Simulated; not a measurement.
# MgN2Be2, a composed functional: a self-consistent calculation at fixed positions

Program: an electronic-structure code (development build), plane waves with its own PAW datasets. The cell matches entry 1535035 of the Crystallography Open Database, at 0.999 times its volume per atom.

## Input

Lengths are in Å, energies in eV and positions fractional. Keys for the starting density, mixing and convergence are left out.

```yaml
crystal:
  lattice:
    - [1.476988, 2.558214, 0.0]
    - [-1.476988, 2.558214, 0.0]
    - [0.0, 0.0, 5.085721]
  atoms:
    - { symbol: Mg, position: [0.0, 0.0, 0.0] }
    - { symbol: "N", position: [0.33333, 0.33334, 0.2759] }
    - { symbol: "N", position: [0.66667, 0.66666, 0.7241] }
    - { symbol: Be, position: [0.33333, 0.33334, 0.622] }
    - { symbol: Be, position: [0.66667, 0.66666, 0.378] }
kpoints:
  mp_grid: { grid: [5, 5, 2], shift: [0, 0, 0] }
magnetization:
  spin_polarized: false
scf:
  occupations: { method: fermi_dirac }
hamiltonian:
  pseudopotentials: { kind: paw }
  xc:
    exchange: pbe
    correlation: pbe
    exx: { coeff: 0.251, omega: 0.156 }
basis:
  ecutwfc: 420
```

## Result

The hybrid ran on the mesh above. Its free energy and density were then corrected to a 7×7×4 mesh, by adding the change that a PBE run showed between the two meshes.

- Free energy: -2883.1338 eV per cell, -576.6268 eV per atom (its zero depends on the PAW datasets)
- Valence electrons: 24
- k-points at the start of the run: 10
- Spin: not polarised

Electrons near each atom are the smooth valence density's integral over a sphere (radii in Å: Mg 1.40, N 1.02, Be 1.31). The spheres may overlap, only waves up to 11 Å⁻¹ are summed, and the values aren't ionic charges.

| Atom | Electrons |
|---|---|
| Mg 1 | 9.64 |
| N 2 | 5.15 |
| N 3 | 5.15 |
| Be 4 | 3.60 |
| Be 5 | 3.60 |

Long-wave Fourier components of the smooth valence density, as the integral over the cell of the density times exp(-iG·r), in electrons:

| h k l | d, Å | Re | Im |
|---|---|---|---|
| 0 0 1 | 5.086 | 5.27 | 0.00 |
| 0 1 0 | 2.558 | 3.19 | 0.00 |
| 1 0 0 | 2.558 | 3.19 | 0.00 |
| 1 1 0 | 2.558 | 3.19 | 0.00 |
| 0 0 2 | 2.543 | 0.83 | 0.00 |
| 1 0 1 | 2.285 | 2.60 | 0.00 |
| 1 0 -1 | 2.285 | 11.1 | 0.00 |
| 0 1 1 | 2.285 | 2.60 | 0.00 |
| 0 1 -1 | 2.285 | 11.1 | 0.00 |
| 1 1 1 | 2.285 | 11.1 | 0.00 |
| 1 1 -1 | 2.285 | 2.60 | 0.00 |
| 1 0 2 | 1.804 | 7.83 | 0.00 |
| 1 0 -2 | 1.804 | 6.07 | 0.00 |
| 0 1 2 | 1.804 | 7.83 | 0.00 |

This state isn't known to be the ground state.
